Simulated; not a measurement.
# LuPd3, LDA with spin-orbit coupling: a self-consistent calculation at fixed positions

Program: an electronic-structure code (development build), plane waves with its own PAW datasets. The cell is strained, with displaced atoms. It was generated, and needn't be a real material.

## Input

Lengths are in Å, energies in eV and positions fractional. Keys for the starting density, mixing and convergence are left out.

```yaml
crystal:
  lattice:
    - [4.027229, -0.092991, -0.037994]
    - [-0.092991, 3.967308, 0.098512]
    - [-0.037994, 0.098512, 4.061529]
  atoms:
    - { symbol: Lu, position: [0.995978, 0.001032, 0.966738] }
    - { symbol: Pd, position: [0.987237, 0.493204, 0.462732], spin: 1, spin_axis: [-0.00935, 0.02425, 0.99966] }
    - { symbol: Pd, position: [0.483667, 0.983852, 0.45022], spin: 1, spin_axis: [-0.00935, 0.02425, 0.99966] }
    - { symbol: Pd, position: [0.50368, 0.505715, 0.975287], spin: 1, spin_axis: [-0.00935, 0.02425, 0.99966] }
kpoints:
  mp_grid: { grid: [5, 5, 5], shift: [0.5, 0.0, 0.0] }
magnetization:
  noncollinear: true
  spin_orbit: true
scf:
  occupations: { method: fermi_dirac }
hamiltonian:
  pseudopotentials: { kind: paw_fr }
  xc: lda
basis:
  ecutwfc: 420
```

## Result

- Free energy: -35052.6657 eV per cell, -8763.1664 eV per atom (its zero depends on the PAW datasets)
- Energy extrapolated to zero smearing: -35052.6300 eV per cell
- Valence electrons: 79
- k-points at the start of the run: 125
- Spin: spinor wavefunctions, with every site's spin moment under 0.01 μB

Electrons near each atom are the smooth valence density's integral over a sphere (radii in Å: Lu 1.40, Pd 1.40). The spheres may overlap, only waves up to 11 Å⁻¹ are summed, and the values aren't ionic charges.

| Atom | Electrons |
|---|---|
| Lu 1 | 23.15 |
| Pd 2 | 17.42 |
| Pd 3 | 17.42 |
| Pd 4 | 17.43 |

Long-wave Fourier components of the smooth valence density, as its integral over the cell times exp(-iG·r), in electrons:

| h k l | d, Å | Re | Im |
|---|---|---|---|
| 0 0 1 | 4.057 | 6.30 | -1.29 |
| 1 0 0 | 4.024 | 5.85 | 0.51 |
| 0 1 0 | 3.961 | 5.76 | 1.18 |
| 0 1 1 | 2.905 | 5.80 | 0.58 |
| 1 -1 0 | 2.889 | 5.54 | 0.24 |
| 1 0 -1 | 2.882 | 5.32 | -1.68 |
| 1 0 1 | 2.833 | 4.75 | 3.45 |
| 0 1 -1 | 2.768 | 5.35 | -1.20 |
| 1 1 0 | 2.760 | 5.77 | -3.87 |
| 1 -1 -1 | 2.408 | 42.1 | -8.67 |
| 1 1 1 | 2.306 | 38.9 | 11.6 |
| 1 -1 1 | 2.303 | 39.7 | 10.1 |
| 1 1 -1 | 2.259 | 39.6 | -6.43 |
| 0 0 2 | 2.029 | 31.6 | 15.3 |

This state isn't known to be the ground state.
